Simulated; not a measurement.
# PBO4, PBE: a self-consistent calculation at fixed positions

Program: an electronic-structure code (development build), plane waves with its own PAW datasets. The cell is a slab in vacuum. It was generated, and needn't be a real material.

## Input

Lengths are in Å, energies in eV and positions fractional. Keys for the starting density, mixing and convergence are left out.

```yaml
crystal:
  lattice:
    - [4.456504, 0.0, 0.0]
    - [-2.033302, 3.844303, 0.0]
    - [0.0, 0.0, 20.14583672]
  atoms:
    - { symbol: P, position: [0.756705, 0.15556, 0.51093503] }
    - { symbol: B, position: [0.39749, 0.470971, 0.55723714] }
    - { symbol: O, position: [0.636107, 0.349183, 0.55965678] }
    - { symbol: O, position: [0.085667, 0.190042, 0.53386365] }
    - { symbol: O, position: [0.492259, 0.759919, 0.5098414] }
    - { symbol: O, position: [0.798968, 0.317172, 0.44034323] }
kpoints:
  mp_grid: { grid: [5, 5, 1], shift: [0.5, 0.5, 0.0] }
magnetization:
  spin_polarized: false
scf:
  occupations: { method: fermi_dirac }
hamiltonian:
  pseudopotentials: { kind: paw }
  xc: pbe
basis:
  ecutwfc: 420
efield:
  axis: 3
  dipole_correction: true
  amplitude: 0.167
```

## Result

- Free energy: -3181.4010 eV per cell, -530.2335 eV per atom (its zero depends on the PAW datasets)
- Energy extrapolated to zero smearing: -3181.3998 eV per cell
- Valence electrons: 32
- k-points at the start of the run: 13
- Spin: not polarised

Electrons near each atom are the smooth valence density's integral over a sphere (radii in Å: P 1.39, B 1.15, O 0.95). The spheres may overlap, only waves up to 11 Å⁻¹ are summed, and the values aren't ionic charges.

| Atom | Electrons |
|---|---|
| P 1 | 9.78 |
| B 2 | 4.55 |
| O 3 | 6.07 |
| O 4 | 6.09 |
| O 5 | 5.94 |
| O 6 | 5.71 |

Long-wave Fourier components of the smooth valence density, as its integral over the cell times exp(-iG·r), in electrons:

| h k l | d, Å | Re | Im |
|---|---|---|---|
| 0 0 1 | 20.146 | -30.4 | 2.83 |
| 0 0 2 | 10.073 | 26.1 | -5.28 |
| 0 0 3 | 6.715 | -19.9 | 7.09 |
| 0 0 4 | 5.037 | 12.8 | -8.14 |
| 0 0 5 | 4.029 | -6.18 | 8.45 |
| 1 0 0 | 3.939 | -3.60 | 7.35 |
| 1 0 1 | 3.866 | 4.53 | -8.35 |
| 1 0 -1 | 3.866 | 2.38 | -5.19 |
| 0 1 0 | 3.844 | -3.10 | -10.6 |
| 0 1 1 | 3.776 | 3.42 | 9.48 |
| 0 1 -1 | 3.776 | 1.97 | 10.1 |
| 1 -1 0 | 3.770 | -3.28 | 4.43 |
| 1 -1 1 | 3.706 | 3.33 | -2.12 |
| 1 -1 -1 | 3.706 | 2.62 | -7.17 |

This state isn't known to be the ground state.
